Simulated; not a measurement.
# Fe4Cl4O4, PBE +U: a self-consistent calculation at fixed positions

Program: an electronic-structure code (development build), plane waves with its own PAW datasets. The cell matches entry 2106381 of the Crystallography Open Database, at 0.971 times its volume per atom.

## Input

Lengths are in Å, energies in eV and positions fractional. Keys for the starting density, mixing and convergence are left out.

```yaml
crystal:
  lattice:
    - [3.74254854, 7.83856, 0.0]
    - [0.0, 7.83856, 3.26928447]
    - [3.74254854, 0.0, 3.26928447]
  atoms:
    - { symbol: Fe, position: [0.30784, 0.80784, 0.94216] }
    - { symbol: Fe, position: [0.80784, 0.30784, 0.44216] }
    - { symbol: Fe, position: [0.19216, 0.69216, 0.55784] }
    - { symbol: Fe, position: [0.69216, 0.19216, 0.05784] }
    - { symbol: Cl, position: [0.165015, 0.165015, 0.084985] }
    - { symbol: Cl, position: [0.665015, 0.665015, 0.584985] }
    - { symbol: Cl, position: [0.334985, 0.334985, 0.415015] }
    - { symbol: Cl, position: [0.834985, 0.834985, 0.915015] }
    - { symbol: O, position: [0.47584, 0.47584, 0.77416] }
    - { symbol: O, position: [0.97584, 0.97584, 0.27416] }
    - { symbol: O, position: [0.02416, 0.02416, 0.72584] }
    - { symbol: O, position: [0.52416, 0.52416, 0.22584] }
kpoints:
  mp_grid: { grid: [4, 4, 4], shift: [0.0, 0.5, 0.5] }
magnetization:
  spin_polarized: true
scf:
  occupations: { method: fermi_dirac }
hamiltonian:
  pseudopotentials: { kind: paw }
  xc: pbe
  hubbard:
    projectors: all-electron-ortho-atomic
    sites: [{ species: Fe, l: d, u_eff: 2.39 }]
basis:
  ecutwfc: 420
```

## Result

- Free energy: -24507.7576 eV per cell, -2042.3131 eV per atom (its zero depends on the PAW datasets)
- Energy extrapolated to zero smearing: -24507.7566 eV per cell
- Valence electrons: 116
- k-points at the start of the run: 32 (the crystal's symmetry wasn't imposed)
- Spin: collinear
- Total spin moment of the cell: about 0.0 μB

Electrons near each atom are the smooth valence density's integral over a sphere (radii in Å: Fe 1.40, Cl 1.28, O 0.95). The spheres may overlap, only waves up to 11 Å⁻¹ are summed, and the values aren't ionic charges. The spin moments are the program's own, from other spheres that don't overlap.

| Atom | Electrons | Spin moment, μB |
|---|---|---|
| Fe 1 | 15.77 | 3.67 |
| Fe 2 | 15.77 | -3.67 |
| Fe 3 | 15.77 | -3.67 |
| Fe 4 | 15.77 | 3.67 |
| Cl 5 | 6.26 | 0.00 |
| Cl 6 | 6.26 | 0.00 |
| Cl 7 | 6.26 | 0.00 |
| Cl 8 | 6.26 | 0.00 |
| O 9 | 5.74 | 0.00 |
| O 10 | 5.74 | 0.00 |
| O 11 | 5.74 | 0.00 |
| O 12 | 5.74 | 0.00 |

Long-wave Fourier components of the smooth valence density, as its integral over the cell times exp(-iG·r), in electrons:

| h k l | d, Å | Re | Im |
|---|---|---|---|
| 1 1 0 | 7.839 | 54.3 | 0.00 |
| 2 2 0 | 3.919 | 12.5 | 0.00 |
| 0 1 -1 | 3.377 | 40.0 | 0.00 |
| 2 1 1 | 3.377 | -40.0 | 0.00 |
| 1 2 1 | 3.017 | 22.6 | 0.00 |
| 1 0 -1 | 3.017 | -22.6 | 0.00 |
| 1 2 -1 | 2.707 | 22.5 | 0.00 |
| 3 2 1 | 2.707 | -22.5 | 0.00 |
| 3 3 0 | 2.613 | -2.48 | 0.00 |
| 2 3 1 | 2.510 | 57.5 | 0.00 |
| 2 1 -1 | 2.510 | -57.5 | 0.00 |
| 1 1 2 | 2.462 | 14.2 | 0.00 |
| 1 -1 0 | 2.462 | -14.2 | 0.00 |
| 0 2 0 | 2.349 | -18.7 | 0.00 |

This state isn't known to be the ground state.
